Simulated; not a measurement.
# Hg3BiCd4Br4S4, r2SCAN: a self-consistent calculation at fixed positions

Program: an electronic-structure code (development build), plane waves with its own PAW datasets. The cell is a crystal's, with a point defect. It was generated, and needn't be a real material.

## Input

Lengths are in Å, energies in eV and positions fractional. Keys for the starting density, mixing and convergence are left out.

```yaml
crystal:
  lattice:
    - [9.024934, -0.095192, 0.044347]
    - [4.609554, -9.537776, -0.004577]
    - [-0.022706, -0.013429, -4.530813]
  atoms:
    - { symbol: Hg, position: [0.728256, 0.004172, 0.514736] }
    - { symbol: Hg, position: [0.252196, 0.005499, 0.494896] }
    - { symbol: Bi, position: [0.855975, 0.304013, 0.507885] }
    - { symbol: Hg, position: [0.127706, 0.720262, 0.525424] }
    - { symbol: Cd, position: [0.555972, 0.284061, 0.981234] }
    - { symbol: Cd, position: [0.421268, 0.720119, 0.001507] }
    - { symbol: Cd, position: [0.838032, 0.736655, 0.02023] }
    - { symbol: Cd, position: [0.146241, 0.281945, 0.993541] }
    - { symbol: Br, position: [0.743134, 0.494073, 0.008318] }
    - { symbol: Br, position: [0.254103, 0.516733, 0.000696] }
    - { symbol: Br, position: [0.492993, 0.983798, 0.990518] }
    - { symbol: Br, position: [0.022126, 0.987551, 0.012476] }
    - { symbol: S, position: [0.594139, 0.263006, 0.481808] }
    - { symbol: S, position: [0.387086, 0.743568, 0.473059] }
    - { symbol: S, position: [0.885562, 0.745364, 0.520154] }
    - { symbol: S, position: [0.126529, 0.266173, 0.491071] }
kpoints:
  mp_grid: { grid: [3, 2, 4], shift: [0.0, 0.5, 0.5] }
magnetization:
  spin_polarized: false
scf:
  occupations: { method: fermi_dirac, width: 0.016 }
  lower_state_search: "off"
hamiltonian:
  pseudopotentials: { kind: paw }
  xc: r2scan
basis:
  ecutwfc: 500
```

## Result

- Free energy: -101759.5442 eV per cell, -6359.9715 eV per atom (its zero depends on the PAW datasets)
- Energy extrapolated to zero smearing: -101759.5389 eV per cell
- Valence electrons: 207
- k-points at the start of the run: 12
- Spin: not polarised

Electrons near each atom are the smooth valence density's integral over a sphere (radii in Å: Hg 1.40, Bi 1.40, Cd 1.40, Br 1.40, S 1.32). The spheres may overlap, only waves up to 11 Å⁻¹ are summed, and the values aren't ionic charges.

| Atom | Electrons |
|---|---|
| Hg 1 | 18.64 |
| Hg 2 | 18.65 |
| Bi 3 | 13.00 |
| Hg 4 | 18.87 |
| Cd 5 | 18.92 |
| Cd 6 | 18.95 |
| Cd 7 | 18.90 |
| Cd 8 | 18.95 |
| Br 9 | 6.12 |
| Br 10 | 6.13 |
| Br 11 | 6.08 |
| Br 12 | 6.06 |
| S 13 | 5.66 |
| S 14 | 5.67 |
| S 15 | 5.96 |
| S 16 | 5.80 |

Long-wave Fourier components of the smooth valence density, as its integral over the cell times exp(-iG·r), in electrons:

| h k l | d, Å | Re | Im |
|---|---|---|---|
| 0 1 0 | 9.489 | 15.4 | 6.31 |
| 1 1 0 | 8.216 | 3.86 | 4.77 |
| 1 0 0 | 8.084 | 4.38 | -6.24 |
| 1 2 0 | 5.231 | -17.8 | 5.76 |
| 1 -1 0 | 5.130 | -9.55 | -4.84 |
| 0 2 0 | 4.744 | -51.4 | 5.77 |
| 0 0 1 | 4.531 | 9.19 | 3.13 |
| 2 1 0 | 4.512 | -59.3 | -6.46 |
| 2 2 0 | 4.108 | -30.9 | 2.63 |
| 0 1 1 | 4.098 | -31.7 | -2.40 |
| 0 1 -1 | 4.079 | -36.1 | -2.82 |
| 2 0 0 | 4.042 | -20.9 | -7.73 |
| 1 1 -1 | 3.978 | -15.0 | -5.93 |
| 1 0 -1 | 3.972 | -25.1 | 1.38 |

This state isn't known to be the ground state.
